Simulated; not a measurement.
# NaScO2, LDA: a self-consistent calculation at fixed positions

Program: an electronic-structure code (development build), plane waves with its own PAW datasets. The cell matches entry 1537430 of the Crystallography Open Database, at 1.021 times its volume per atom.

## Input

Lengths are in Å, energies in eV and positions fractional. Keys for the starting density, mixing and convergence are left out.

```yaml
crystal:
  lattice:
    - [3.188129, 0.0, 0.0]
    - [-1.594064, 2.761004, 0.0]
    - [0.0, -1.840666, 5.461236]
  atoms:
    - { symbol: Na, position: [0.5, 0.0, 0.5] }
    - { symbol: Sc, position: [0.0, 0.0, 0.0] }
    - { symbol: O, position: [0.262, 0.524, 0.786] }
    - { symbol: O, position: [0.738, 0.476, 0.214] }
kpoints:
  mp_grid: { grid: [7, 7, 4], shift: [0.0, 0.0, 0.0] }
magnetization:
  spin_polarized: false
scf:
  occupations: { method: fermi_dirac, width: 0.0275 }
  lower_state_search: "off"
hamiltonian:
  pseudopotentials: { kind: paw }
  xc: lda
basis:
  ecutwfc: 420
```

## Result

- Free energy: -4672.8207 eV per cell, -1168.2052 eV per atom (its zero depends on the PAW datasets)
- Energy extrapolated to zero smearing: -4672.8207 eV per cell
- Valence electrons: 32
- k-points at the start of the run: 60
- Spin: not polarised

Electrons near each atom are the smooth valence density's integral over a sphere (radii in Å: Na 1.40, Sc 1.40, O 0.95). The spheres may overlap, only waves up to 11 Å⁻¹ are summed, and the values aren't ionic charges.

| Atom | Electrons |
|---|---|
| Na 1 | 8.49 |
| Sc 2 | 9.90 |
| O 3 | 5.65 |
| O 4 | 5.65 |

Long-wave Fourier components of the smooth valence density, as its integral over the cell times exp(-iG·r), in electrons:

| h k l | d, Å | Re | Im |
|---|---|---|---|
| 0 0 1 | 5.461 | 3.44 | 0.00 |
| 0 0 2 | 2.731 | 4.60 | 0.00 |
| 0 1 -1 | 2.723 | -1.28 | 0.00 |
| 1 -1 0 | 2.723 | -1.28 | 0.00 |
| 1 0 0 | 2.723 | -1.28 | 0.00 |
| 0 1 0 | 2.616 | 3.76 | 0.00 |
| 1 0 -1 | 2.616 | 3.76 | 0.00 |
| 1 -1 1 | 2.616 | 3.76 | 0.00 |
| 0 1 -2 | 2.289 | 17.5 | 0.00 |
| 1 0 1 | 2.289 | 17.5 | 0.00 |
| 1 -1 -1 | 2.289 | 17.5 | 0.00 |
| 0 1 1 | 2.111 | -3.55 | 0.00 |
| 1 0 -2 | 2.111 | -3.55 | 0.00 |
| 1 -1 2 | 2.111 | -3.55 | 0.00 |

This state isn't known to be the ground state.
